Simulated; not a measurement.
# Mn4Ge4Y4, PBE: a self-consistent calculation at fixed positions

Program: an electronic-structure code (development build), plane waves with its own PAW datasets. The cell is strained, with displaced atoms. It was generated, and needn't be a real material.

## Input

Lengths are in Å, energies in eV and positions fractional. Keys for the starting density, mixing and convergence are left out.

```yaml
crystal:
  lattice:
    - [7.134177, 0.061551, -0.025389]
    - [0.035892, 4.123631, 0.019335]
    - [-0.029452, 0.038462, 8.397233]
  atoms:
    - { symbol: Mn, position: [0.1563, 0.245152, 0.034322] }
    - { symbol: Mn, position: [0.320289, 0.751432, 0.579935] }
    - { symbol: Mn, position: [0.649774, 0.288559, 0.424884] }
    - { symbol: Mn, position: [0.838137, 0.769808, 0.963756] }
    - { symbol: Ge, position: [0.277716, 0.242063, 0.362317] }
    - { symbol: Ge, position: [0.245623, 0.735617, 0.855945] }
    - { symbol: Ge, position: [0.7665, 0.226944, 0.110415] }
    - { symbol: Ge, position: [0.730897, 0.694446, 0.63176] }
    - { symbol: "Y", position: [0.051718, 0.177694, 0.693421] }
    - { symbol: "Y", position: [0.470078, 0.748138, 0.176895] }
    - { symbol: "Y", position: [0.565524, 0.255624, 0.831727] }
    - { symbol: "Y", position: [0.99847, 0.719804, 0.32178] }
kpoints:
  mp_grid: { grid: [3, 5, 2], shift: [0.5, 0.5, 0.5] }
magnetization:
  spin_polarized: false
scf:
  occupations: { method: cold, width: 0.081 }
  lower_state_search: "off"
hamiltonian:
  pseudopotentials: { kind: paw }
  xc: pbe
basis:
  ecutwfc: 420
```

## Result

- Free energy: -48170.1960 eV per cell, -4014.1830 eV per atom (its zero depends on the PAW datasets)
- Energy extrapolated to zero smearing: -48170.1923 eV per cell
- Valence electrons: 160
- k-points at the start of the run: 15
- Spin: not polarised

Electrons near each atom are the smooth valence density's integral over a sphere (radii in Å: Mn 1.40, Ge 1.40, Y 1.40). The spheres may overlap, only waves up to 11 Å⁻¹ are summed, and the values aren't ionic charges.

| Atom | Electrons |
|---|---|
| Mn 1 | 14.22 |
| Mn 2 | 14.30 |
| Mn 3 | 14.17 |
| Mn 4 | 14.38 |
| Ge 5 | 13.04 |
| Ge 6 | 13.17 |
| Ge 7 | 13.18 |
| Ge 8 | 12.95 |
| Y 9 | 8.99 |
| Y 10 | 8.89 |
| Y 11 | 8.97 |
| Y 12 | 8.87 |

Long-wave Fourier components of the smooth valence density, as the integral over the cell of the density times exp(-iG·r), in electrons:

| h k l | d, Å | Re | Im |
|---|---|---|---|
| 0 0 1 | 8.397 | 4.92 | 2.31 |
| 1 0 0 | 7.133 | -0.76 | -1.96 |
| 1 0 -1 | 5.456 | 12.2 | 3.06 |
| 1 0 1 | 5.417 | 18.8 | 5.94 |
| 0 0 2 | 4.198 | 14.6 | 1.00 |
| 0 1 0 | 4.123 | -2.16 | 0.24 |
| 0 1 1 | 3.715 | -17.8 | -2.39 |
| 0 1 -1 | 3.687 | 30.5 | -3.13 |
| 1 0 -2 | 3.630 | -9.14 | 7.89 |
| 1 0 2 | 3.607 | 16.1 | 4.48 |
| 1 1 0 | 3.597 | 7.41 | -2.52 |
| 2 0 0 | 3.567 | -40.3 | -5.80 |
| 1 -1 0 | 3.543 | 2.10 | -5.55 |
| 1 1 1 | 3.312 | -0.24 | 9.51 |

This state isn't known to be the ground state. Spin polarisation was switched off, and a magnetic state may lie much lower.
